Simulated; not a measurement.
# Co2, PBE: a self-consistent calculation at fixed positions

Program: an electronic-structure code (development build), plane waves with its own PAW datasets. The cell is a known structure type with other elements put in, at an estimated volume. It was generated, and needn't be a real material.

## Input

Lengths are in Å, energies in eV and positions fractional. Keys for the starting density, mixing and convergence are left out.

```yaml
crystal:
  lattice:
    - [2.72789703, 0.0, 0.0]
    - [0.0, 2.72789703, 0.0]
    - [0.0, 0.0, 2.72789703]
  atoms:
    - { symbol: Co, position: [0.0, 0.0, 0.0], spin: 2.3, spin_axis: [0.0, 0.0, 1.0] }
    - { symbol: Co, position: [0.5, 0.5, 0.5], spin: 2.3, spin_axis: [0.86603, 0.0, -0.5] }
kpoints:
  mp_grid: { grid: [7, 7, 7], shift: [0.5, 0.5, 0.5] }
magnetization:
  noncollinear: true
  spin_orbit: false
scf:
  occupations: { method: methfessel_paxton, width: 0.0464 }
hamiltonian:
  pseudopotentials: { kind: paw }
  xc: pbe
basis:
  ecutwfc: 420
```

## Result

The moments were held by a constraint that the input above leaves out: spin_locking {"lock_directions": true}.

- Free energy: -10251.4995 eV per cell, -5125.7497 eV per atom (its zero depends on the PAW datasets)
- Energy extrapolated to zero smearing: -10251.4996 eV per cell
- Valence electrons: 34
- k-points at the start of the run: 20
- Spin: spinor wavefunctions
- Total spin moment of the cell: about (0.7, 0.0, 0.4) μB

Electrons near each atom are the smooth valence density's integral over a sphere (radii in Å: Co 1.39). The spheres may overlap, only waves up to 11 Å⁻¹ are summed, and the values aren't ionic charges. The spin moments are the program's own, under a smooth weight round each atom that overlaps its neighbours', so an atom can show some of a neighbour's spin and they needn't add up to the total.

| Atom | Electrons | Spin moment (x, y, z), μB |
|---|---|---|
| Co 1 | 17.22 | 0.02, 0.00, 0.81 |
| Co 2 | 17.22 | 0.71, 0.00, -0.39 |

Long-wave Fourier components of the smooth valence density, as its integral over the cell times exp(-iG·r), in electrons:

| h k l | d, Å | Re | Im |
|---|---|---|---|
| 0 1 1 | 1.929 | 18.4 | 0.00 |
| 0 1 -1 | 1.929 | 18.4 | 0.00 |
| 1 0 1 | 1.929 | 18.4 | 0.00 |
| 1 0 -1 | 1.929 | 18.4 | 0.00 |
| 1 1 0 | 1.929 | 18.4 | 0.00 |
| 1 -1 0 | 1.929 | 18.4 | 0.00 |
| 0 0 2 | 1.364 | 12.4 | 0.00 |
| 0 2 0 | 1.364 | 12.4 | 0.00 |
| 2 0 0 | 1.364 | 12.4 | 0.00 |
| 1 1 2 | 1.114 | 8.81 | 0.00 |
| 1 1 -2 | 1.114 | 8.81 | 0.00 |
| 1 2 1 | 1.114 | 8.81 | 0.00 |
| 1 2 -1 | 1.114 | 8.81 | 0.00 |
| 1 -2 1 | 1.114 | 8.81 | 0.00 |
